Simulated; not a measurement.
# Ho2Ag2Sn2, a composed functional: a self-consistent calculation at fixed positions

Program: an electronic-structure code (development build), plane waves with its own PAW datasets. The cell is strained, with displaced atoms. It was generated, and needn't be a real material.

## Input

Lengths are in Å, energies in eV and positions fractional. Keys for the starting density, mixing and convergence are left out.

```yaml
crystal:
  lattice:
    - [2.378978, 4.108508, 0.000706]
    - [-2.380085, 4.109147, 0.000847]
    - [-0.000221, 0.001405, 7.44464]
  atoms:
    - { symbol: Ho, position: [0.058353, 0.928309, 0.992066] }
    - { symbol: Ho, position: [0.024621, 0.966563, 0.519962] }
    - { symbol: Ag, position: [0.324415, 0.384214, 0.741589] }
    - { symbol: Ag, position: [0.725857, 0.677353, 0.199159] }
    - { symbol: Sn, position: [0.33681, 0.329825, 0.237759] }
    - { symbol: Sn, position: [0.659895, 0.719183, 0.744267] }
kpoints:
  mp_grid: { grid: [5, 5, 3], shift: [0.5, 0.5, 0.5] }
magnetization:
  spin_polarized: false
scf:
  occupations: { method: fermi_dirac, width: 0.1418 }
  lower_state_search: "off"
hamiltonian:
  pseudopotentials: { kind: paw }
  xc:
    exchange: { pbe: { weight: 1.0, kappa: 1.084, mu: 0.1585 } }
    correlation: { pbe: { weight: 1.0, beta: 0.08 } }
basis:
  ecutwfc: 420
```

## Result

- Free energy: -49491.9681 eV per cell, -8248.6614 eV per atom (its zero depends on the PAW datasets)
- Energy extrapolated to zero smearing: -49490.8865 eV per cell
- Valence electrons: 108
- k-points at the start of the run: 38
- Spin: not polarised

Electrons near each atom are the smooth valence density's integral over a sphere (radii in Å: Ho 1.40, Ag 1.40, Sn 1.40). The spheres may overlap, only waves up to 11 Å⁻¹ are summed, and the values aren't ionic charges.

| Atom | Electrons |
|---|---|
| Ho 1 | 18.97 |
| Ho 2 | 18.90 |
| Ag 3 | 18.20 |
| Ag 4 | 18.19 |
| Sn 5 | 12.35 |
| Sn 6 | 12.41 |

Long-wave Fourier components of the smooth valence density, as its integral over the cell times exp(-iG·r), in electrons:

| h k l | d, Å | Re | Im |
|---|---|---|---|
| 0 0 1 | 7.445 | 5.27 | 4.25 |
| 0 1 0 | 4.119 | 5.47 | 15.1 |
| 1 0 0 | 4.118 | 11.1 | -6.96 |
| 1 1 0 | 4.109 | 3.38 | 10.1 |
| 0 0 2 | 3.722 | -14.7 | -14.6 |
| 0 1 1 | 3.604 | 0.49 | 7.59 |
| 0 1 -1 | 3.604 | -6.00 | 6.38 |
| 1 0 1 | 3.603 | 9.31 | -0.89 |
| 1 0 -1 | 3.603 | -11.8 | 2.99 |
| 1 1 1 | 3.598 | -10.4 | 5.97 |
| 1 1 -1 | 3.597 | 3.43 | -9.89 |
| 0 1 2 | 2.762 | 46.7 | 9.25 |
| 1 0 2 | 2.761 | 44.0 | -4.80 |
| 0 1 -2 | 2.761 | 36.4 | 3.82 |

This state isn't known to be the ground state.
